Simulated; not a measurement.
# ErC6RuBa2, PBE: a self-consistent calculation at fixed positions

Program: an electronic-structure code (development build), plane waves with its own PAW datasets. The cell is a known structure type with other elements put in, then strained and with its atoms displaced. It was generated, and needn't be a real material.

## Input

Lengths are in Å, energies in eV and positions fractional. Keys for the starting density, mixing and convergence are left out.

```yaml
crystal:
  lattice:
    - [-0.000628, 4.133479, 4.236289]
    - [4.024526, 0.083701, 4.15196]
    - [4.079777, 4.104402, 0.028449]
  atoms:
    - { symbol: Er, position: [0.98693, 0.002445, 0.999097] }
    - { symbol: C, position: [0.732322, 0.254604, 0.269219] }
    - { symbol: C, position: [0.265406, 0.731039, 0.268471] }
    - { symbol: C, position: [0.263328, 0.747401, 0.737262] }
    - { symbol: C, position: [0.732695, 0.27211, 0.738289] }
    - { symbol: C, position: [0.271668, 0.258, 0.715983] }
    - { symbol: C, position: [0.735218, 0.739047, 0.270768] }
    - { symbol: Ru, position: [0.505301, 0.477526, 0.500605] }
    - { symbol: Ba, position: [0.248652, 0.255994, 0.235998] }
    - { symbol: Ba, position: [0.74206, 0.763567, 0.748888] }
kpoints:
  mp_grid: { grid: [4, 4, 4], shift: [0.5, 0.0, 0.0] }
magnetization:
  spin_polarized: false
scf:
  occupations: { method: fermi_dirac }
  lower_state_search: "off"
hamiltonian:
  pseudopotentials: { kind: paw }
  xc: pbe
basis:
  ecutwfc: 420
```

## Result

- Free energy: -31355.2989 eV per cell, -3135.5299 eV per atom (its zero depends on the PAW datasets)
- Energy extrapolated to zero smearing: -31355.1318 eV per cell
- Valence electrons: 82
- k-points at the start of the run: 32
- Spin: not polarised

Electrons near each atom are the smooth valence density's integral over a sphere (radii in Å: Er 1.40, C 1.06, Ru 1.40, Ba 1.40). The spheres may overlap, only waves up to 11 Å⁻¹ are summed, and the values aren't ionic charges.

| Atom | Electrons |
|---|---|
| Er 1 | 21.03 |
| C 2 | 3.78 |
| C 3 | 3.61 |
| C 4 | 3.57 |
| C 5 | 3.71 |
| C 6 | 3.65 |
| C 7 | 3.56 |
| Ru 8 | 16.58 |
| Ba 9 | 7.53 |
| Ba 10 | 7.53 |

Long-wave Fourier components of the smooth valence density, as its integral over the cell times exp(-iG·r), in electrons:

| h k l | d, Å | Re | Im |
|---|---|---|---|
| 1 1 1 | 4.779 | 4.44 | 0.02 |
| 1 0 0 | 4.778 | 3.23 | 1.96 |
| 0 0 1 | 4.736 | 3.71 | 0.17 |
| 0 1 0 | 4.651 | 4.64 | -2.09 |
| 1 1 0 | 4.178 | 24.4 | 2.92 |
| 1 0 1 | 4.076 | 24.3 | 0.40 |
| 0 1 1 | 4.052 | 24.1 | 1.89 |
| 2 1 1 | 2.958 | 25.9 | 3.27 |
| 1 0 -1 | 2.929 | 25.9 | 0.94 |
| 1 1 2 | 2.893 | 25.3 | 3.12 |
| 1 2 1 | 2.889 | 25.0 | 2.57 |
| 0 1 -1 | 2.878 | 25.3 | 0.53 |
| 1 -1 0 | 2.854 | 24.9 | 0.02 |
| 2 1 0 | 2.533 | 4.80 | 1.26 |

This state isn't known to be the ground state.
